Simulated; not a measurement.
# PbK3H, PBE: a self-consistent calculation at fixed positions

Program: an electronic-structure code (development build), plane waves with its own PAW datasets. The cell is a known structure type with other elements put in, then strained and with its atoms displaced. It was generated, and needn't be a real material.

## Input

Lengths are in Å, energies in eV and positions fractional. Keys for the starting density, mixing and convergence are left out.

```yaml
crystal:
  lattice:
    - [5.428615, 0.047044, 0.056213]
    - [0.047044, 5.166307, 0.173819]
    - [0.056213, 0.173819, 5.215692]
  atoms:
    - { symbol: Pb, position: [0.508214, 0.511703, 0.443948] }
    - { symbol: K, position: [0.474899, 0.014234, 0.991706] }
    - { symbol: K, position: [0.055981, 0.493726, 0.961486] }
    - { symbol: K, position: [0.019543, 0.966766, 0.538219] }
    - { symbol: H, position: [0.013985, 0.987477, 0.972055] }
kpoints:
  mp_grid: { grid: [4, 4, 4], shift: [0.0, 0.5, 0.0] }
magnetization:
  spin_polarized: false
scf:
  occupations: { method: fermi_dirac }
  lower_state_search: "off"
hamiltonian:
  pseudopotentials: { kind: paw }
  xc: pbe
basis:
  ecutwfc: 420
```

## Result

- Free energy: -16535.3186 eV per cell, -3307.0637 eV per atom (its zero depends on the PAW datasets)
- Energy extrapolated to zero smearing: -16535.2676 eV per cell
- Valence electrons: 42
- k-points at the start of the run: 32
- Spin: not polarised

Electrons near each atom are the smooth valence density's integral over a sphere (radii in Å: Pb 1.40, K 1.40, H 0.66). The spheres may overlap, only waves up to 11 Å⁻¹ are summed, and the values aren't ionic charges.

| Atom | Electrons |
|---|---|
| Pb 1 | 12.03 |
| K 2 | 7.88 |
| K 3 | 7.88 |
| K 4 | 7.89 |
| H 5 | 0.65 |

Long-wave Fourier components of the smooth valence density, as its integral over the cell times exp(-iG·r), in electrons:

| h k l | d, Å | Re | Im |
|---|---|---|---|
| 1 0 0 | 5.427 | -3.51 | -3.98 |
| 0 0 1 | 5.206 | -2.37 | 0.06 |
| 0 1 0 | 5.157 | -3.23 | 1.46 |
| 1 0 1 | 3.796 | 4.25 | 3.03 |
| 0 1 1 | 3.792 | 4.07 | 1.08 |
| 1 1 0 | 3.770 | 4.42 | 0.79 |
| 1 0 -1 | 3.720 | 2.39 | -8.41 |
| 1 -1 0 | 3.708 | 4.43 | -1.08 |
| 0 1 -1 | 3.548 | 3.78 | -5.84 |
| 1 1 1 | 3.149 | -22.3 | -1.08 |
| 1 -1 -1 | 3.070 | -20.6 | 4.67 |
| 1 -1 1 | 2.973 | -19.9 | -0.72 |
| 1 1 -1 | 2.966 | -19.6 | 4.15 |
| 2 0 0 | 2.714 | 19.7 | -3.48 |

This state isn't known to be the ground state.
